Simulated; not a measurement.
# Zn8F15O, r2SCAN: a self-consistent calculation at fixed positions

Program: an electronic-structure code (development build), plane waves with its own PAW datasets. The cell is a crystal's, with a point defect. It was generated, and needn't be a real material.

## Input

Lengths are in Å, energies in eV and positions fractional. Keys for the starting density, mixing and convergence are left out.

```yaml
crystal:
  lattice:
    - [4.70845335, 4.70845335, 0.0]
    - [-4.70845335, 4.70845335, 0.0]
    - [0.0, 0.0, 6.21515842]
  atoms:
    - { symbol: Zn, position: [0.0, 0.000253951, 0.000323918] }
    - { symbol: Zn, position: [0.0, 0.000253951, 0.499676082] }
    - { symbol: Zn, position: [0.5, 0.5, 0.0] }
    - { symbol: Zn, position: [0.5, 0.5, 0.5] }
    - { symbol: Zn, position: [0.5, 0.0, 0.25] }
    - { symbol: Zn, position: [0.5, 0.0, 0.75] }
    - { symbol: Zn, position: [0.0, 0.5, 0.25] }
    - { symbol: Zn, position: [0.0, 0.499605158, 0.75] }
    - { symbol: F, position: [0.304, 0.0, 0.0] }
    - { symbol: F, position: [0.304, 0.0, 0.5] }
    - { symbol: F, position: [0.804, 0.5, 0.0] }
    - { symbol: F, position: [0.804, 0.5, 0.5] }
    - { symbol: F, position: [0.696, 0.0, 0.0] }
    - { symbol: F, position: [0.696, 0.0, 0.5] }
    - { symbol: F, position: [0.196, 0.5, 0.0] }
    - { symbol: F, position: [0.196, 0.5, 0.5] }
    - { symbol: F, position: [0.5, 0.696, 0.25] }
    - { symbol: F, position: [0.5, 0.696, 0.75] }
    - { symbol: F, position: [0.0, 0.196, 0.25] }
    - { symbol: F, position: [0.0, 0.196, 0.75] }
    - { symbol: F, position: [0.5, 0.304, 0.25] }
    - { symbol: F, position: [0.5, 0.304, 0.75] }
    - { symbol: F, position: [0.0, 0.804, 0.25] }
    - { symbol: O, position: [0.0, 0.804, 0.75], spin: 1.0 }
kpoints:
  mp_grid: { grid: [3, 3, 3], shift: [0.5, 0.5, 0.5] }
magnetization:
  spin_polarized: true
scf:
  occupations: { method: fermi_dirac }
hamiltonian:
  pseudopotentials: { kind: paw }
  xc: r2scan
basis:
  ecutwfc: 500
```

## Result

- Free energy: -39332.8956 eV per cell, -1638.8706 eV per atom (its zero depends on the PAW datasets)
- Energy extrapolated to zero smearing: -39332.8951 eV per cell
- Valence electrons: 207
- k-points at the start of the run: 8
- Spin: collinear

Electrons near each atom are the smooth valence density's integral over a sphere (radii in Å: Zn 1.40, F 0.96, O 0.95). The spheres may overlap, only waves up to 11 Å⁻¹ are summed, and the values aren't ionic charges. The spin moments are the program's own, from other spheres that don't overlap.

| Atom | Electrons | Spin moment, μB |
|---|---|---|
| Zn 1 | 11.66 | 0.01 |
| Zn 2 | 11.66 | 0.01 |
| Zn 3 | 11.60 | 0.00 |
| Zn 4 | 11.60 | 0.00 |
| Zn 5 | 11.60 | 0.00 |
| Zn 6 | 11.60 | 0.00 |
| Zn 7 | 11.60 | 0.00 |
| Zn 8 | 11.66 | 0.01 |
| F 9 | 6.77 | 0.01 |
| F 10 | 6.77 | 0.01 |
| F 11 | 6.77 | 0.00 |
| F 12 | 6.77 | 0.00 |
| F 13 | 6.77 | 0.01 |
| F 14 | 6.77 | 0.01 |
| F 15 | 6.77 | 0.00 |
| F 16 | 6.77 | 0.00 |
| F 17 | 6.77 | 0.00 |
| F 18 | 6.77 | 0.00 |
| F 19 | 6.77 | 0.00 |
| F 20 | 6.78 | 0.00 |
| F 21 | 6.77 | 0.00 |
| F 22 | 6.77 | 0.00 |
| F 23 | 6.78 | 0.00 |
| O 24 | 5.47 | 0.81 |

Long-wave Fourier components of the smooth valence density, as its integral over the cell times exp(-iG·r), in electrons:

| h k l | d, Å | Re | Im |
|---|---|---|---|
| 0 1 0 | 6.659 | -0.36 | -1.06 |
| 1 0 0 | 6.659 | -1.01 | 0.00 |
| 0 0 1 | 6.215 | 0.00 | -1.12 |
| 1 1 0 | 4.708 | -0.35 | -1.05 |
| 1 -1 0 | 4.708 | -0.35 | 1.05 |
| 0 1 1 | 4.543 | 1.10 | -0.41 |
| 0 1 -1 | 4.543 | -1.10 | 0.41 |
| 1 0 1 | 4.543 | 0.00 | -1.10 |
| 1 0 -1 | 4.543 | 0.00 | 1.10 |
| 1 1 1 | 3.753 | 1.07 | -0.41 |
| 1 1 -1 | 3.753 | -1.07 | 0.41 |
| 1 -1 1 | 3.753 | -1.07 | -0.41 |
| 1 -1 -1 | 3.753 | 1.07 | 0.41 |
| 0 2 0 | 3.329 | 81.3 | -0.74 |

This state isn't known to be the ground state.
